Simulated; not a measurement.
# Sr4Pt4Al2, r2SCAN: a self-consistent calculation at fixed positions

Program: an electronic-structure code (development build), plane waves with its own PAW datasets. The cell is a known structure type with other elements put in, at an estimated volume. It was generated, and needn't be a real material.

## Input

Lengths are in Å, energies in eV and positions fractional. Keys for the starting density, mixing and convergence are left out.

```yaml
crystal:
  lattice:
    - [-5.309848, 0.0, 3.081389]
    - [5.309848, 0.0, 3.081389]
    - [0.0, 7.944709, 3.081389]
  atoms:
    - { symbol: Sr, position: [0.30638, 0.6416, 0.09872] }
    - { symbol: Sr, position: [0.74032, 0.4051, 0.90128] }
    - { symbol: Sr, position: [0.3916, 0.55638, 0.59872] }
    - { symbol: Sr, position: [0.1551, 0.99032, 0.40128] }
    - { symbol: Pt, position: [0.74642, 0.069, 0.24458] }
    - { symbol: Pt, position: [0.31358, 0.991, 0.75542] }
    - { symbol: Pt, position: [0.819, 0.99642, 0.74458] }
    - { symbol: Pt, position: [0.741, 0.56358, 0.25542] }
    - { symbol: Al, position: [0.0, 0.0, 0.0] }
    - { symbol: Al, position: [0.75, 0.25, 0.5] }
kpoints:
  mp_grid: { grid: [4, 4, 3], shift: [0.0, 0.0, 0.5] }
magnetization:
  spin_polarized: false
scf:
  occupations: { method: gaussian, width: 0.0175 }
  lower_state_search: "off"
hamiltonian:
  pseudopotentials: { kind: paw }
  xc: r2scan
basis:
  ecutwfc: 500
```

## Result

- Free energy: -65457.6297 eV per cell, -6545.7630 eV per atom (its zero depends on the PAW datasets)
- Energy extrapolated to zero smearing: -65457.6287 eV per cell
- Valence electrons: 118
- k-points at the start of the run: 17
- Spin: not polarised

Electrons near each atom are the smooth valence density's integral over a sphere (radii in Å: Sr 1.40, Pt 1.40, Al 1.40). The spheres may overlap, only waves up to 11 Å⁻¹ are summed, and the values aren't ionic charges.

| Atom | Electrons |
|---|---|
| Sr 1 | 8.02 |
| Sr 2 | 8.02 |
| Sr 3 | 8.02 |
| Sr 4 | 8.02 |
| Pt 5 | 16.95 |
| Pt 6 | 16.95 |
| Pt 7 | 16.95 |
| Pt 8 | 16.95 |
| Al 9 | 2.13 |
| Al 10 | 2.13 |

Long-wave Fourier components of the smooth valence density, as its integral over the cell times exp(-iG·r), in electrons:

| h k l | d, Å | Re | Im |
|---|---|---|---|
| 0 1 0 | 5.053 | 21.6 | 3.49 |
| 0 1 1 | 5.053 | -3.49 | 21.6 |
| 1 0 0 | 5.053 | -3.49 | 21.6 |
| 1 0 1 | 5.053 | 21.6 | 3.49 |
| 1 -1 1 | 4.415 | -9.00 | 0.00 |
| 1 -1 -1 | 4.415 | -9.00 | 0.00 |
| 0 0 2 | 3.972 | -43.4 | 0.01 |
| 0 1 2 | 3.757 | -19.2 | 7.45 |
| 0 1 -1 | 3.757 | -7.46 | -19.2 |
| 1 0 2 | 3.757 | -7.45 | -19.2 |
| 1 0 -1 | 3.757 | -19.2 | 7.46 |
| 1 -1 2 | 3.181 | 18.9 | 0.00 |
| 1 -1 -2 | 3.181 | -18.9 | 0.00 |
| 1 -2 0 | 3.014 | -6.49 | 6.39 |

This state isn't known to be the ground state.
